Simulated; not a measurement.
# CsF6Tm, PBE: a self-consistent calculation at fixed positions

Program: an electronic-structure code (development build), plane waves with its own PAW datasets. The cell is a known structure type with other elements put in, then strained and with its atoms displaced. It was generated, and needn't be a real material.

## Input

Lengths are in Å, energies in eV and positions fractional. Keys for the starting density, mixing and convergence are left out.

```yaml
crystal:
  lattice:
    - [5.360537, -0.065155, 0.038069]
    - [-0.578643, 5.47033, 0.100628]
    - [-0.469233, -0.469291, 5.209793]
  atoms:
    - { symbol: Cs, position: [0.444138, 0.50365, 0.43553] }
    - { symbol: F, position: [0.693839, 0.795728, 0.09117] }
    - { symbol: F, position: [0.078909, 0.663427, 0.814371] }
    - { symbol: F, position: [0.757104, 0.066274, 0.728904] }
    - { symbol: F, position: [0.349152, 0.174207, 0.868972] }
    - { symbol: F, position: [0.8846, 0.365986, 0.164388] }
    - { symbol: F, position: [0.175624, 0.903085, 0.373376] }
    - { symbol: Tm, position: [0.019671, 0.995876, 0.057856] }
kpoints:
  mp_grid: { grid: [4, 4, 4], shift: [0.0, 0.0, 0.5] }
magnetization:
  spin_polarized: false
scf:
  occupations: { method: fermi_dirac }
  lower_state_search: "off"
hamiltonian:
  pseudopotentials: { kind: paw }
  xc: pbe
basis:
  ecutwfc: 420
```

## Result

- Free energy: -23434.2339 eV per cell, -2929.2792 eV per atom (its zero depends on the PAW datasets)
- Energy extrapolated to zero smearing: -23433.8879 eV per cell
- Valence electrons: 74
- k-points at the start of the run: 32
- Spin: not polarised

Electrons near each atom are the smooth valence density's integral over a sphere (radii in Å: Cs 1.40, F 0.96, Tm 1.40). The spheres may overlap, only waves up to 11 Å⁻¹ are summed, and the values aren't ionic charges.

| Atom | Electrons |
|---|---|
| Cs 1 | 6.70 |
| F 2 | 6.66 |
| F 3 | 6.55 |
| F 4 | 6.52 |
| F 5 | 6.55 |
| F 6 | 6.56 |
| F 7 | 6.70 |
| Tm 8 | 21.17 |

Long-wave Fourier components of the smooth valence density, as its integral over the cell times exp(-iG·r), in electrons:

| h k l | d, Å | Re | Im |
|---|---|---|---|
| 0 1 0 | 5.450 | 21.9 | 2.94 |
| 1 0 0 | 5.303 | 21.5 | -1.73 |
| 0 0 1 | 5.221 | 23.1 | -5.79 |
| 1 -1 0 | 4.058 | 15.3 | -5.55 |
| 0 1 -1 | 3.913 | 12.9 | -0.01 |
| 1 0 -1 | 3.898 | 17.0 | 11.5 |
| 0 1 1 | 3.642 | 19.2 | -1.73 |
| 1 1 0 | 3.587 | 16.6 | 2.58 |
| 1 0 1 | 3.565 | 19.1 | -2.01 |
| 1 -1 -1 | 3.227 | 14.5 | 7.10 |
| 1 -1 1 | 3.181 | 12.7 | -10.0 |
| 1 1 -1 | 3.117 | 17.3 | 7.53 |
| 1 1 1 | 2.819 | -16.6 | -9.89 |
| 0 2 0 | 2.725 | 12.1 | 0.98 |

This state isn't known to be the ground state.
